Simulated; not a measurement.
# Sr2As6, r2SCAN: a self-consistent calculation at fixed positions

Program: an electronic-structure code (development build), plane waves with its own PAW datasets. The cell is a slab in vacuum. It was generated, and needn't be a real material.

## Input

Lengths are in Å, energies in eV and positions fractional. Keys for the starting density, mixing and convergence are left out.

```yaml
crystal:
  lattice:
    - [6.067361, 0.0, 0.0]
    - [1.042851, -6.00938, 0.0]
    - [0.0, 0.0, 20.52140368]
  atoms:
    - { symbol: Sr, position: [0.378155, 0.479363, 0.46837871] }
    - { symbol: Sr, position: [0.825295, 0.817681, 0.52731198] }
    - { symbol: As, position: [0.048816, 0.066167, 0.41594924] }
    - { symbol: As, position: [0.159398, 0.247742, 0.57788955] }
    - { symbol: As, position: [0.300296, 0.836665, 0.58579831] }
    - { symbol: As, position: [0.911956, 0.467032, 0.41420169] }
    - { symbol: As, position: [0.4512, 0.966656, 0.41571661] }
    - { symbol: As, position: [0.745707, 0.324143, 0.57834424] }
kpoints:
  mp_grid: { grid: [3, 3, 1], shift: [0.0, 0.0, 0.0] }
magnetization:
  spin_polarized: false
scf:
  occupations: { method: gaussian, width: 0.251 }
  lower_state_search: "off"
hamiltonian:
  pseudopotentials: { kind: paw }
  xc: r2scan
efield:
  axis: 3
  dipole_correction: true
basis:
  ecutwfc: 500
```

## Result

- Free energy: -36298.4338 eV per cell, -4537.3042 eV per atom (its zero depends on the PAW datasets)
- Energy extrapolated to zero smearing: -36298.3604 eV per cell
- Valence electrons: 110
- k-points at the start of the run: 5
- Spin: not polarised

Electrons near each atom are the smooth valence density's integral over a sphere (radii in Å: Sr 1.40, As 1.40). The spheres may overlap, only waves up to 11 Å⁻¹ are summed, and the values aren't ionic charges.

| Atom | Electrons |
|---|---|
| Sr 1 | 8.04 |
| Sr 2 | 8.02 |
| As 3 | 13.94 |
| As 4 | 13.88 |
| As 5 | 13.86 |
| As 6 | 13.92 |
| As 7 | 13.91 |
| As 8 | 13.88 |

Long-wave Fourier components of the smooth valence density, as the integral over the cell of the density times exp(-iG·r), in electrons:

| h k l | d, Å | Re | Im |
|---|---|---|---|
| 0 0 1 | 20.521 | -96.5 | -1.24 |
| 0 0 2 | 10.261 | 60.7 | 1.61 |
| 0 0 3 | 6.840 | -15.0 | -0.71 |
| 0 1 0 | 6.009 | 8.83 | -13.1 |
| 1 0 0 | 5.978 | 11.9 | -10.1 |
| 0 1 1 | 5.767 | -5.09 | 7.89 |
| 0 1 -1 | 5.767 | -8.91 | 14.2 |
| 1 0 1 | 5.739 | -7.26 | 5.32 |
| 1 0 -1 | 5.739 | -12.9 | 11.4 |
| 0 1 2 | 5.186 | -1.20 | -0.36 |
| 0 1 -2 | 5.186 | 5.67 | -10.6 |
| 1 0 2 | 5.165 | 1.07 | 0.71 |
| 1 0 -2 | 5.165 | 9.43 | -8.46 |
| 0 0 4 | 5.130 | -26.6 | -1.16 |

This state isn't known to be the ground state.
